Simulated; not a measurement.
# GeBaAg2Se4, revPBE: a self-consistent calculation at fixed positions

Program: an electronic-structure code (development build), plane waves with its own PAW datasets. The cell matches entry 1509698 of the Crystallography Open Database, at 1.027 times its volume per atom.

## Input

Lengths are in Å, energies in eV and positions fractional. Keys for the starting density, mixing and convergence are left out.

```yaml
crystal:
  lattice:
    - [-3.56004889, 3.66345071, 4.16280582]
    - [3.56004889, -3.66345071, 4.16280582]
    - [3.56004889, 3.66345071, -4.16280582]
  atoms:
    - { symbol: Ge, position: [0.5, 0.5, 0.0] }
    - { symbol: Ba, position: [0.0, 0.0, 0.0] }
    - { symbol: Ag, position: [0.7092, 0.2092, 0.5] }
    - { symbol: Ag, position: [0.2908, 0.7908, 0.5] }
    - { symbol: Se, position: [0.85125, 0.85325, 0.384] }
    - { symbol: Se, position: [0.46925, 0.46725, 0.616] }
    - { symbol: Se, position: [0.14875, 0.53275, 0.002] }
    - { symbol: Se, position: [0.53075, 0.14675, 0.998] }
kpoints:
  mp_grid: { grid: [3, 4, 4], shift: [0.0, 0.0, 0.5] }
magnetization:
  spin_polarized: false
scf:
  occupations: { method: cold, width: 0.05 }
  lower_state_search: "off"
hamiltonian:
  pseudopotentials: { kind: paw }
  xc: revpbe
basis:
  ecutwfc: 420
```

## Result

- Free energy: -47347.2894 eV per cell, -5918.4112 eV per atom (its zero depends on the PAW datasets)
- Energy extrapolated to zero smearing: -47347.2894 eV per cell
- Valence electrons: 126
- k-points at the start of the run: 24
- Spin: not polarised

Electrons near each atom are the smooth valence density's integral over a sphere (radii in Å: Ge 1.40, Ba 1.40, Ag 1.40, Se 1.40). The spheres may overlap, only waves up to 11 Å⁻¹ are summed, and the values aren't ionic charges.

| Atom | Electrons |
|---|---|
| Ge 1 | 13.14 |
| Ba 2 | 7.31 |
| Ag 3 | 17.98 |
| Ag 4 | 17.98 |
| Se 5 | 15.09 |
| Se 6 | 15.09 |
| Se 7 | 15.09 |
| Se 8 | 15.09 |

Long-wave Fourier components of the smooth valence density, as its integral over the cell times exp(-iG·r), in electrons:

| h k l | d, Å | Re | Im |
|---|---|---|---|
| 0 1 -1 | 5.500 | -24.7 | 0.00 |
| 1 0 0 | 5.500 | -24.7 | 0.00 |
| 0 1 0 | 5.411 | -7.45 | 0.00 |
| 1 0 -1 | 5.411 | -7.45 | 0.00 |
| 0 0 1 | 5.106 | -7.19 | 0.00 |
| 1 -1 0 | 5.106 | -7.19 | 0.00 |
| 1 1 -1 | 4.163 | -32.0 | 0.00 |
| 1 -1 1 | 3.663 | 7.75 | 0.00 |
| 1 -1 -1 | 3.560 | 6.72 | 0.00 |
| 1 1 0 | 3.227 | 34.4 | 36.0 |
| 1 1 -2 | 3.227 | 34.4 | 36.0 |
| 0 2 -1 | 3.227 | 34.4 | -36.0 |
| 2 0 -1 | 3.227 | 34.4 | -36.0 |
| 0 1 -2 | 3.034 | 6.39 | -23.6 |

This state isn't known to be the ground state.
